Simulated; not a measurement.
# Th4Se8, PBE: a self-consistent calculation at fixed positions

Program: an electronic-structure code (development build), plane waves with its own PAW datasets. The cell is strained, with displaced atoms. It was generated, and needn't be a real material.

## Input

Lengths are in Å, energies in eV and positions fractional. Keys for the starting density, mixing and convergence are left out.

```yaml
crystal:
  lattice:
    - [8.925917, -0.090347, 0.079337]
    - [-0.075854, 7.520984, 0.062232]
    - [0.038688, 0.036145, 4.502211]
  atoms:
    - { symbol: Th, position: [0.129991, 0.257709, 0.268958] }
    - { symbol: Th, position: [0.873015, 0.767125, 0.745552] }
    - { symbol: Th, position: [0.624703, 0.239934, 0.781935] }
    - { symbol: Th, position: [0.365349, 0.749173, 0.222676] }
    - { symbol: Se, position: [0.067729, 0.875613, 0.224197] }
    - { symbol: Se, position: [0.915642, 0.115328, 0.726481] }
    - { symbol: Se, position: [0.564522, 0.633356, 0.758789] }
    - { symbol: Se, position: [0.429429, 0.371919, 0.241669] }
    - { symbol: Se, position: [0.836107, 0.448994, 0.257805] }
    - { symbol: Se, position: [0.176892, 0.554871, 0.716741] }
    - { symbol: Se, position: [0.304911, 0.037335, 0.718488] }
    - { symbol: Se, position: [0.659929, 0.987408, 0.270208] }
kpoints:
  mp_grid: { grid: [2, 3, 4], shift: [0.0, 0.5, 0.5] }
magnetization:
  spin_polarized: false
scf:
  occupations: { method: fermi_dirac }
  lower_state_search: "off"
hamiltonian:
  pseudopotentials: { kind: paw }
  xc: pbe
basis:
  ecutwfc: 420
```

## Result

- Free energy: -96706.7659 eV per cell, -8058.8972 eV per atom (its zero depends on the PAW datasets)
- Energy extrapolated to zero smearing: -96706.7630 eV per cell
- Valence electrons: 176
- k-points at the start of the run: 12
- Spin: not polarised

Electrons near each atom are the smooth valence density's integral over a sphere (radii in Å: Th 1.40, Se 1.40). The spheres may overlap, only waves up to 11 Å⁻¹ are summed, and the values aren't ionic charges.

| Atom | Electrons |
|---|---|
| Th 1 | 8.50 |
| Th 2 | 8.54 |
| Th 3 | 8.52 |
| Th 4 | 8.53 |
| Se 5 | 15.28 |
| Se 6 | 15.36 |
| Se 7 | 15.22 |
| Se 8 | 15.27 |
| Se 9 | 15.04 |
| Se 10 | 15.07 |
| Se 11 | 15.06 |
| Se 12 | 15.13 |

Long-wave Fourier components of the smooth valence density, as the integral over the cell of the density times exp(-iG·r), in electrons:

| h k l | d, Å | Re | Im |
|---|---|---|---|
| 1 0 0 | 8.924 | 0.64 | -1.76 |
| 0 1 0 | 7.519 | 3.74 | -1.02 |
| 1 -1 0 | 5.809 | 6.39 | 1.06 |
| 1 1 0 | 5.693 | 15.5 | 3.76 |
| 0 0 1 | 4.501 | -4.60 | -0.41 |
| 2 0 0 | 4.462 | 1.31 | -0.12 |
| 1 0 1 | 4.048 | 2.10 | 2.17 |
| 1 0 -1 | 3.990 | -8.20 | 0.93 |
| 0 1 1 | 3.891 | -7.58 | 4.89 |
| 2 -1 0 | 3.872 | -17.3 | -6.50 |
| 0 1 -1 | 3.834 | 4.06 | 0.81 |
| 2 1 0 | 3.803 | 12.0 | -0.20 |
| 0 2 0 | 3.760 | 20.6 | -3.04 |
| 1 1 1 | 3.573 | 16.0 | 3.10 |

This state isn't known to be the ground state.
